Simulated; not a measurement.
# Au2Cr2S4, PBE: a self-consistent calculation at fixed positions

Program: an electronic-structure code (development build), plane waves with its own PAW datasets. The cell is disordered. It was generated, and needn't be a real material.

## Input

Lengths are in Å, energies in eV and positions fractional. Keys for the starting density, mixing and convergence are left out.

```yaml
crystal:
  lattice:
    - [5.489022, -0.337831, -0.725673]
    - [1.399041, 5.098147, -0.256152]
    - [0.047172, -0.832033, 5.995237]
  atoms:
    - { symbol: Au, position: [0.840812, 0.199274, 0.86807] }
    - { symbol: Au, position: [0.079187, 0.669688, 0.977909] }
    - { symbol: Cr, position: [0.26821, 0.132597, 0.263024] }
    - { symbol: Cr, position: [0.673367, 0.653504, 0.543172] }
    - { symbol: S, position: [0.581014, 0.672188, 0.079801] }
    - { symbol: S, position: [0.149316, 0.708012, 0.455451] }
    - { symbol: S, position: [0.806562, 0.10978, 0.398885] }
    - { symbol: S, position: [0.340906, 0.217875, 0.735092] }
kpoints:
  mp_grid: { grid: [4, 4, 3], shift: [0.5, 0.0, 0.0] }
magnetization:
  spin_polarized: false
scf:
  occupations: { method: fermi_dirac }
  lower_state_search: "off"
hamiltonian:
  pseudopotentials: { kind: paw }
  xc: pbe
basis:
  ecutwfc: 420
```

## Result

- Free energy: -36654.9424 eV per cell, -4581.8678 eV per atom (its zero depends on the PAW datasets)
- Energy extrapolated to zero smearing: -36654.6639 eV per cell
- Valence electrons: 90
- k-points at the start of the run: 24
- Spin: not polarised

Electrons near each atom are the smooth valence density's integral over a sphere (radii in Å: Au 1.40, Cr 1.40, S 1.32). The spheres may overlap, only waves up to 11 Å⁻¹ are summed, and the values aren't ionic charges.

| Atom | Electrons |
|---|---|
| Au 1 | 17.62 |
| Au 2 | 17.62 |
| Cr 3 | 12.61 |
| Cr 4 | 12.59 |
| S 5 | 5.02 |
| S 6 | 5.03 |
| S 7 | 5.04 |
| S 8 | 4.99 |

Long-wave Fourier components of the smooth valence density, as its integral over the cell times exp(-iG·r), in electrons:

| h k l | d, Å | Re | Im |
|---|---|---|---|
| 0 0 1 | 5.937 | 10.1 | 3.86 |
| 1 0 0 | 5.407 | 13.8 | 3.55 |
| 0 1 0 | 5.110 | -0.38 | 0.83 |
| 0 1 -1 | 4.219 | -4.50 | 3.52 |
| 1 0 -1 | 4.165 | 33.0 | -10.6 |
| 1 1 0 | 4.134 | 2.07 | -2.78 |
| 1 0 1 | 3.849 | 0.88 | 0.51 |
| 1 1 -1 | 3.741 | 14.3 | 2.19 |
| 0 1 1 | 3.600 | 1.17 | -8.99 |
| 1 -1 0 | 3.400 | -1.71 | -4.35 |
| 1 1 1 | 3.127 | 5.73 | 23.7 |
| 1 -1 1 | 3.025 | -28.4 | -6.56 |
| 0 0 2 | 2.969 | 10.7 | 12.7 |
| 1 -1 -1 | 2.882 | -10.3 | 10.2 |

This state isn't known to be the ground state.
